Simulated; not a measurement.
# Mn2Sb2S4Br2, r2SCAN: a self-consistent calculation at fixed positions

Program: an electronic-structure code (development build), plane waves with its own PAW datasets. The cell is strained, with displaced atoms. It was generated, and needn't be a real material.

## Input

Lengths are in Å, energies in eV and positions fractional. Keys for the starting density, mixing and convergence are left out.

```yaml
crystal:
  lattice:
    - [-0.08271, 3.740808, -0.045971]
    - [6.378124, -2.006458, 0.044086]
    - [0.135417, 0.110813, -9.24774]
  atoms:
    - { symbol: Mn, position: [0.997035, 0.997155, 0.502872] }
    - { symbol: Sb, position: [0.308423, 0.588368, 0.807776] }
    - { symbol: Sb, position: [0.727289, 0.414648, 0.191919] }
    - { symbol: S, position: [0.939303, 0.85043, 0.754538] }
    - { symbol: S, position: [0.054116, 0.159433, 0.243781] }
    - { symbol: Br, position: [0.352354, 0.722465, 0.43181] }
    - { symbol: Br, position: [0.646164, 0.275715, 0.566255] }
    - { symbol: S, position: [0.372812, 0.728658, 0.043579] }
    - { symbol: S, position: [0.649361, 0.289591, 0.948736] }
    - { symbol: Mn, position: [0.972095, 0.00236, 0.005822] }
kpoints:
  mp_grid: { grid: [5, 3, 2], shift: [0.0, 0.0, 0.5] }
magnetization:
  spin_polarized: false
scf:
  occupations: { method: fermi_dirac }
  lower_state_search: "off"
hamiltonian:
  pseudopotentials: { kind: paw }
  xc: r2scan
basis:
  ecutwfc: 500
```

## Result

- Free energy: -30016.3347 eV per cell, -3001.6335 eV per atom (its zero depends on the PAW datasets)
- Energy extrapolated to zero smearing: -30016.1313 eV per cell
- Valence electrons: 98
- k-points at the start of the run: 15
- Spin: not polarised

Electrons near each atom are the smooth valence density's integral over a sphere (radii in Å: Mn 1.40, Sb 1.40, S 1.32, Br 1.40). The spheres may overlap, only waves up to 11 Å⁻¹ are summed, and the values aren't ionic charges.

| Atom | Electrons |
|---|---|
| Mn 1 | 14.08 |
| Sb 2 | 13.06 |
| Sb 3 | 13.05 |
| S 4 | 5.38 |
| S 5 | 5.41 |
| Br 6 | 6.09 |
| Br 7 | 6.09 |
| S 8 | 5.42 |
| S 9 | 5.38 |
| Mn 10 | 14.21 |

Long-wave Fourier components of the smooth valence density, as its integral over the cell times exp(-iG·r), in electrons:

| h k l | d, Å | Re | Im |
|---|---|---|---|
| 0 0 1 | 9.246 | 9.11 | -0.06 |
| 0 1 0 | 6.332 | 6.97 | 0.19 |
| 0 1 1 | 5.254 | -19.5 | -0.27 |
| 0 1 -1 | 5.195 | 5.10 | -0.16 |
| 0 0 2 | 4.623 | 13.0 | -1.10 |
| 0 1 2 | 3.756 | 20.9 | -1.36 |
| 0 1 -2 | 3.712 | 39.7 | 1.71 |
| 1 -1 0 | 3.628 | 13.1 | 3.15 |
| 1 0 0 | 3.542 | 15.0 | 3.19 |
| 1 -1 1 | 3.401 | -11.3 | 4.08 |
| 1 -1 -1 | 3.354 | 8.68 | 0.77 |
| 1 0 1 | 3.338 | 9.82 | 0.04 |
| 1 0 -1 | 3.279 | -13.0 | 4.26 |
| 0 2 0 | 3.166 | 16.5 | 0.59 |

This state isn't known to be the ground state.
